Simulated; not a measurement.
# ReRuO6La2, r2SCAN: a self-consistent calculation at fixed positions

Program: an electronic-structure code (development build), plane waves with its own PAW datasets. The cell is a known structure type with other elements put in, at an estimated volume. It was generated, and needn't be a real material.

## Input

Lengths are in Å, energies in eV and positions fractional. Keys for the starting density, mixing and convergence are left out.

```yaml
crystal:
  lattice:
    - [0.0, 5.664381, 0.0]
    - [5.664381, 0.0, 0.0]
    - [2.832191, 2.832191, -4.044038]
  atoms:
    - { symbol: Re, position: [0.5, 0.5, 0.0] }
    - { symbol: Ru, position: [0.0, 0.0, 0.0] }
    - { symbol: O, position: [0.2277, 0.2861, 0.0] }
    - { symbol: O, position: [0.2861, 0.7723, 0.0] }
    - { symbol: O, position: [0.7723, 0.7139, 0.0] }
    - { symbol: O, position: [0.7139, 0.2277, 0.0] }
    - { symbol: O, position: [0.2571, 0.2571, 0.4858] }
    - { symbol: O, position: [0.7429, 0.7429, 0.5142] }
    - { symbol: La, position: [0.75, 0.25, 0.5] }
    - { symbol: La, position: [0.25, 0.75, 0.5] }
kpoints:
  mp_grid: { grid: [4, 4, 5], shift: [0.0, 0.0, 0.0] }
magnetization:
  spin_polarized: false
scf:
  occupations: { method: tetrahedron }
  lower_state_search: "off"
hamiltonian:
  pseudopotentials: { kind: paw }
  xc: r2scan
basis:
  ecutwfc: 500
```

## Result

- Free energy: -32719.1178 eV per cell, -3271.9118 eV per atom (its zero depends on the PAW datasets)
- Valence electrons: 89
- k-points at the start of the run: 42
- Spin: not polarised

Electrons near each atom are the smooth valence density's integral over a sphere (radii in Å: Re 1.40, Ru 1.40, O 0.95, La 1.40). The spheres may overlap, only waves up to 11 Å⁻¹ are summed, and the values aren't ionic charges.

| Atom | Electrons |
|---|---|
| Re 1 | 14.57 |
| Ru 2 | 15.43 |
| O 3 | 5.77 |
| O 4 | 5.77 |
| O 5 | 5.77 |
| O 6 | 5.77 |
| O 7 | 5.76 |
| O 8 | 5.76 |
| La 9 | 8.07 |
| La 10 | 8.07 |

Long-wave Fourier components of the smooth valence density, as its integral over the cell times exp(-iG·r), in electrons:

| h k l | d, Å | Re | Im |
|---|---|---|---|
| 0 0 1 | 4.044 | 20.9 | 0.00 |
| 1 1 1 | 4.005 | 20.0 | 0.00 |
| 1 -1 0 | 4.005 | 20.0 | 0.00 |
| 1 1 0 | 2.846 | 14.9 | 0.00 |
| 1 1 2 | 2.846 | 14.9 | 0.00 |
| 1 -1 1 | 2.846 | 14.9 | 0.00 |
| 1 -1 -1 | 2.846 | 14.9 | 0.00 |
| 0 2 1 | 2.832 | 16.5 | 0.00 |
| 2 0 1 | 2.832 | 16.5 | 0.00 |
| 0 1 2 | 2.434 | 1.75 | 0.00 |
| 0 1 -1 | 2.434 | 1.75 | 0.00 |
| 1 0 2 | 2.434 | 1.75 | 0.00 |
| 1 0 -1 | 2.434 | 1.75 | 0.00 |
| 1 2 1 | 2.417 | 7.12 | 0.00 |

This state isn't known to be the ground state.
